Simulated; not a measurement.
# NiSc3C4, a composed functional: a self-consistent calculation at fixed positions

Program: an electronic-structure code (development build), plane waves with its own PAW datasets. The cell is a known structure type with other elements put in, then strained and with its atoms displaced. It was generated, and needn't be a real material.

## Input

Lengths are in Å, energies in eV and positions fractional. Keys for the starting density, mixing and convergence are left out.

```yaml
crystal:
  lattice:
    - [-0.03936, 4.449904, -0.047374]
    - [3.408694, -0.030541, 0.022774]
    - [1.644424, 2.274639, -6.159051]
  atoms:
    - { symbol: Ni, position: [0.941866, 0.479131, 0.011845] }
    - { symbol: Sc, position: [0.524567, 0.007179, 0.969802] }
    - { symbol: Sc, position: [0.810949, 0.864969, 0.401571] }
    - { symbol: Sc, position: [0.231041, 0.218332, 0.611269] }
    - { symbol: C, position: [0.449847, 0.617033, 0.752232] }
    - { symbol: C, position: [0.81281, 0.62753, 0.769395] }
    - { symbol: C, position: [0.542652, 0.360284, 0.240528] }
    - { symbol: C, position: [0.21431, 0.374026, 0.236291] }
kpoints:
  mp_grid: { grid: [4, 6, 3], shift: [0.0, 0.5, 0.5] }
magnetization:
  spin_polarized: false
scf:
  occupations: { method: gaussian, width: 0.1444 }
  lower_state_search: "off"
hamiltonian:
  pseudopotentials: { kind: paw }
  xc: { exchange: rpw86, correlation: pbe }
basis:
  ecutwfc: 420
```

## Result

- Free energy: -13354.0031 eV per cell, -1669.2504 eV per atom (its zero depends on the PAW datasets)
- Energy extrapolated to zero smearing: -13353.9907 eV per cell
- Valence electrons: 67
- k-points at the start of the run: 36
- Spin: not polarised

Electrons near each atom are the smooth valence density's integral over a sphere (radii in Å: Ni 1.38, Sc 1.40, C 1.06). The spheres may overlap, only waves up to 11 Å⁻¹ are summed, and the values aren't ionic charges.

| Atom | Electrons |
|---|---|
| Ni 1 | 18.31 |
| Sc 2 | 10.02 |
| Sc 3 | 9.77 |
| Sc 4 | 9.85 |
| C 5 | 3.92 |
| C 6 | 3.98 |
| C 7 | 4.12 |
| C 8 | 4.01 |

Long-wave Fourier components of the smooth valence density, as its integral over the cell times exp(-iG·r), in electrons:

| h k l | d, Å | Re | Im |
|---|---|---|---|
| 0 0 1 | 6.145 | 12.1 | 1.20 |
| 1 0 1 | 4.212 | 9.04 | 3.70 |
| 1 0 0 | 4.155 | 6.47 | 5.91 |
| 0 1 0 | 3.295 | -8.50 | -4.05 |
| 0 1 1 | 3.273 | -12.7 | -0.88 |
| 0 0 2 | 3.073 | 13.2 | 0.04 |
| 1 0 2 | 3.046 | -1.66 | 4.52 |
| 1 0 -1 | 2.982 | -0.60 | 8.64 |
| 1 -1 0 | 2.729 | -3.11 | -1.12 |
| 1 1 1 | 2.683 | -3.40 | -9.93 |
| 0 1 -1 | 2.637 | -11.2 | -1.46 |
| 0 1 2 | 2.603 | -10.4 | 5.16 |
| 1 -1 1 | 2.516 | -24.4 | -3.27 |
| 1 -1 -1 | 2.473 | -25.8 | -3.86 |

This state isn't known to be the ground state.
